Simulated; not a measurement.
# Mg4V4O12, PBE +U: a self-consistent calculation at fixed positions

Program: an electronic-structure code (development build), plane waves with its own PAW datasets. The cell matches entry 9009749 of the Crystallography Open Database, at 0.967 times its volume per atom.

## Input

Lengths are in Å, energies in eV and positions fractional. Keys for the starting density, mixing and convergence are left out.

```yaml
crystal:
  lattice:
    - [5.18462463, 0.0, 0.0]
    - [2.59231232, -4.95817431, -5.23110134]
    - [2.59231232, 4.95817431, -5.23110134]
  atoms:
    - { symbol: Mg, position: [0.0, 0.5733, 0.4267] }
    - { symbol: Mg, position: [0.5, 0.0733, 0.9267] }
    - { symbol: Mg, position: [0.25, 0.1767, 0.3233] }
    - { symbol: Mg, position: [0.75, 0.6767, 0.8233] }
    - { symbol: V, position: [0.0055, 0.9259, 0.0631] }
    - { symbol: V, position: [0.5055, 0.4259, 0.5631] }
    - { symbol: V, position: [0.2555, 0.8131, 0.6759] }
    - { symbol: V, position: [0.7555, 0.3131, 0.1759] }
    - { symbol: O, position: [0.3703, 0.873, 0.863] }
    - { symbol: O, position: [0.8703, 0.373, 0.363] }
    - { symbol: O, position: [0.1437, 0.613, 0.623] }
    - { symbol: O, position: [0.6437, 0.113, 0.123] }
    - { symbol: O, position: [0.3937, 0.373, 0.363] }
    - { symbol: O, position: [0.8937, 0.873, 0.863] }
    - { symbol: O, position: [0.1203, 0.113, 0.123] }
    - { symbol: O, position: [0.6203, 0.613, 0.623] }
    - { symbol: O, position: [0.0125, 0.7545, 0.2205] }
    - { symbol: O, position: [0.5125, 0.2545, 0.7205] }
    - { symbol: O, position: [0.2625, 0.9705, 0.5045] }
    - { symbol: O, position: [0.7625, 0.4705, 0.0045] }
kpoints:
  mp_grid: { grid: [4, 3, 3], shift: [0.5, 0.5, 0.5] }
magnetization:
  spin_polarized: true
scf:
  occupations: { method: fermi_dirac }
hamiltonian:
  pseudopotentials: { kind: paw }
  xc: pbe
  hubbard:
    projectors: all-electron-ortho-atomic
    sites: [{ species: V, l: d, u_eff: 3.17 }]
basis:
  ecutwfc: 420
```

## Result

- Free energy: -26164.1360 eV per cell, -1308.2068 eV per atom (its zero depends on the PAW datasets)
- Energy extrapolated to zero smearing: -26164.1360 eV per cell
- Valence electrons: 164
- k-points at the start of the run: 12
- Spin: collinear
- Total spin moment of the cell: about 4.0 μB

Electrons near each atom are the smooth valence density's integral over a sphere (radii in Å: Mg 1.40, V 1.40, O 0.95). The spheres may overlap, only waves up to 11 Å⁻¹ are summed, and the values aren't ionic charges. The spin moments are the program's own, from other spheres that don't overlap.

| Atom | Electrons | Spin moment, μB |
|---|---|---|
| Mg 1 | 9.91 | 0.00 |
| Mg 2 | 9.91 | 0.00 |
| Mg 3 | 9.91 | 0.00 |
| Mg 4 | 9.91 | 0.00 |
| V 5 | 13.97 | 0.70 |
| V 6 | 13.97 | 0.70 |
| V 7 | 13.97 | 0.70 |
| V 8 | 13.97 | 0.70 |
| O 9 | 5.83 | 0.00 |
| O 10 | 5.83 | 0.00 |
| O 11 | 5.83 | 0.00 |
| O 12 | 5.83 | 0.00 |
| O 13 | 5.83 | 0.00 |
| O 14 | 5.83 | 0.00 |
| O 15 | 5.83 | 0.00 |
| O 16 | 5.83 | 0.00 |
| O 17 | 5.80 | -0.06 |
| O 18 | 5.80 | -0.06 |
| O 19 | 5.80 | -0.06 |
| O 20 | 5.80 | -0.06 |

Long-wave Fourier components of the smooth valence density, as the integral over the cell of the density times exp(-iG·r), in electrons:

| h k l | d, Å | Re | Im |
|---|---|---|---|
| 0 1 -1 | 4.958 | 70.3 | 0.00 |
| 1 0 1 | 4.595 | 13.2 | 0.00 |
| 1 1 0 | 4.595 | 13.2 | 0.00 |
| 0 0 2 | 3.599 | 0.01 | -7.96 |
| 0 2 0 | 3.599 | -0.01 | 7.96 |
| 1 0 -1 | 3.452 | 4.04 | 47.5 |
| 1 1 2 | 3.452 | 4.04 | -47.5 |
| 1 2 1 | 3.452 | -4.04 | 47.5 |
| 1 -1 0 | 3.452 | -4.04 | -47.5 |
| 1 2 -1 | 2.787 | 0.25 | 0.00 |
| 1 -1 2 | 2.787 | 0.25 | 0.00 |
| 0 2 2 | 2.616 | 38.7 | 3.23 |
| 2 1 1 | 2.592 | 39.5 | 0.00 |
| 0 2 -2 | 2.479 | 34.6 | 0.00 |

This state isn't known to be the ground state.
